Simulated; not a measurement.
# Mg2Cu4O6, PBE +U: a self-consistent calculation at fixed positions

Program: an electronic-structure code (development build), plane waves with its own PAW datasets. The cell matches entry 2002199 of the Crystallography Open Database, at 1.026 times its volume per atom.

## Input

Lengths are in Å, energies in eV and positions fractional. Keys for the starting density, mixing and convergence are left out.

```yaml
crystal:
  lattice:
    - [4.0347272, 0.0, 0.0]
    - [0.0, 9.43117483, 0.0]
    - [0.0, 0.0, 3.21769494]
  atoms:
    - { symbol: Mg, position: [0.25, 0.25, 0.369] }
    - { symbol: Mg, position: [0.75, 0.75, 0.631] }
    - { symbol: Cu, position: [0.75, 0.086, 0.82] }
    - { symbol: Cu, position: [0.75, 0.414, 0.82] }
    - { symbol: Cu, position: [0.25, 0.914, 0.18] }
    - { symbol: Cu, position: [0.25, 0.586, 0.18] }
    - { symbol: O, position: [0.75, 0.25, 0.453] }
    - { symbol: O, position: [0.25, 0.75, 0.547] }
    - { symbol: O, position: [0.25, 0.094, 0.869] }
    - { symbol: O, position: [0.25, 0.406, 0.869] }
    - { symbol: O, position: [0.75, 0.906, 0.131] }
    - { symbol: O, position: [0.75, 0.594, 0.131] }
kpoints:
  mp_grid: { grid: [5, 2, 6], shift: [0.0, 0.0, 0.5] }
magnetization:
  spin_polarized: true
scf:
  occupations: { method: fermi_dirac }
hamiltonian:
  pseudopotentials: { kind: paw }
  xc: pbe
  hubbard:
    projectors: all-electron-ortho-atomic
    sites: [{ species: Cu, l: d, u_eff: 2.45 }]
basis:
  ecutwfc: 420
```

## Result

- Free energy: -33750.5988 eV per cell, -2812.5499 eV per atom (its zero depends on the PAW datasets)
- Energy extrapolated to zero smearing: -33750.5357 eV per cell
- Valence electrons: 132
- k-points at the start of the run: 18
- Spin: collinear
- Total spin moment of the cell: about 2.6 μB

Electrons near each atom are the smooth valence density's integral over a sphere (radii in Å: Mg 1.40, Cu 1.40, O 0.95). The spheres may overlap, only waves up to 11 Å⁻¹ are summed, and the values aren't ionic charges. The spin moments are the program's own, from other spheres that don't overlap.

| Atom | Electrons | Spin moment, μB |
|---|---|---|
| Mg 1 | 9.53 | 0.00 |
| Mg 2 | 9.53 | 0.00 |
| Cu 3 | 18.88 | 0.41 |
| Cu 4 | 18.88 | 0.41 |
| Cu 5 | 18.88 | 0.41 |
| Cu 6 | 18.88 | 0.41 |
| O 7 | 5.72 | 0.13 |
| O 8 | 5.72 | 0.13 |
| O 9 | 5.68 | 0.14 |
| O 10 | 5.68 | 0.14 |
| O 11 | 5.68 | 0.14 |
| O 12 | 5.68 | 0.14 |

Long-wave Fourier components of the smooth valence density, as its integral over the cell times exp(-iG·r), in electrons:

| h k l | d, Å | Re | Im |
|---|---|---|---|
| 0 2 0 | 4.716 | 12.2 | 0.00 |
| 1 1 0 | 3.709 | 15.7 | 0.00 |
| 1 -1 0 | 3.709 | -15.7 | 0.00 |
| 0 0 1 | 3.218 | 19.1 | 0.00 |
| 0 1 1 | 3.045 | 21.3 | 0.00 |
| 0 1 -1 | 3.045 | -21.3 | 0.00 |
| 0 2 1 | 2.658 | 32.1 | 0.00 |
| 0 2 -1 | 2.658 | 32.1 | 0.00 |
| 1 0 1 | 2.516 | -43.8 | 0.00 |
| 1 0 -1 | 2.516 | 43.8 | 0.00 |
| 1 3 0 | 2.480 | 42.7 | 0.00 |
| 1 -3 0 | 2.480 | -42.7 | 0.00 |
| 1 1 1 | 2.431 | 7.18 | 0.00 |
| 1 1 -1 | 2.431 | 7.18 | 0.00 |

This state isn't known to be the ground state.
